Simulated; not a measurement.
# Cs2Se6La2, PBEsol: a self-consistent calculation at fixed positions

Program: an electronic-structure code (development build), plane waves with its own PAW datasets. The cell is a known structure type with other elements put in, at an estimated volume. It was generated, and needn't be a real material.

## Input

Lengths are in Å, energies in eV and positions fractional. Keys for the starting density, mixing and convergence are left out.

```yaml
crystal:
  lattice:
    - [7.733396, 0.0, 0.0]
    - [-3.866698, 6.697319, 0.0]
    - [0.0, 0.0, 6.570082]
  atoms:
    - { symbol: Cs, position: [0.3333, 0.6667, 0.75] }
    - { symbol: Cs, position: [0.6666, 0.3333, 0.25] }
    - { symbol: Se, position: [0.1653, 0.8347, 0.25] }
    - { symbol: Se, position: [0.3306, 0.1653, 0.75] }
    - { symbol: Se, position: [0.1653, 0.3306, 0.25] }
    - { symbol: Se, position: [0.8347, 0.1653, 0.75] }
    - { symbol: Se, position: [0.6694, 0.8347, 0.25] }
    - { symbol: Se, position: [0.8347, 0.6694, 0.75] }
    - { symbol: La, position: [0.0, 0.0, 0.0] }
    - { symbol: La, position: [0.0, 0.0, 0.5] }
kpoints:
  mp_grid: { grid: [3, 3, 3], shift: [0.0, 0.0, 0.5] }
magnetization:
  spin_polarized: false
scf:
  occupations: { method: fermi_dirac }
  lower_state_search: "off"
hamiltonian:
  pseudopotentials: { kind: paw }
  xc: pbesol
total_charge: 1
basis:
  ecutwfc: 420
```

## Result

- Free energy: -56053.4068 eV per cell, -5605.3407 eV per atom (its zero depends on the PAW datasets)
- Energy extrapolated to zero smearing: -56053.1776 eV per cell
- Valence electrons: 135
- k-points at the start of the run: 8
- Spin: not polarised

Electrons near each atom are the smooth valence density's integral over a sphere (radii in Å: Cs 1.40, Se 1.40, La 1.40). The spheres may overlap, only waves up to 11 Å⁻¹ are summed, and the values aren't ionic charges.

| Atom | Electrons |
|---|---|
| Cs 1 | 6.65 |
| Cs 2 | 6.65 |
| Se 3 | 14.89 |
| Se 4 | 14.89 |
| Se 5 | 14.89 |
| Se 6 | 14.89 |
| Se 7 | 14.89 |
| Se 8 | 14.89 |
| La 9 | 8.51 |
| La 10 | 8.51 |

Long-wave Fourier components of the smooth valence density, as its integral over the cell times exp(-iG·r), in electrons:

| h k l | d, Å | Re | Im |
|---|---|---|---|
| 0 1 0 | 6.697 | 25.9 | 0.00 |
| 1 0 0 | 6.697 | 25.9 | 0.00 |
| 1 -1 0 | 6.697 | 25.9 | 0.00 |
| 0 1 1 | 4.690 | 13.3 | 0.00 |
| 0 1 -1 | 4.690 | -13.3 | 0.00 |
| 1 0 1 | 4.690 | -13.3 | 0.00 |
| 1 0 -1 | 4.690 | 13.3 | 0.00 |
| 1 -1 1 | 4.690 | 13.3 | 0.00 |
| 1 -1 -1 | 4.690 | -13.3 | 0.00 |
| 1 1 0 | 3.867 | -4.49 | 0.00 |
| 1 -2 0 | 3.867 | -4.49 | 0.00 |
| 2 -1 0 | 3.867 | -4.49 | 0.01 |
| 0 2 0 | 3.349 | -28.8 | 0.00 |
| 2 0 0 | 3.349 | -28.8 | 0.00 |

This state isn't known to be the ground state.
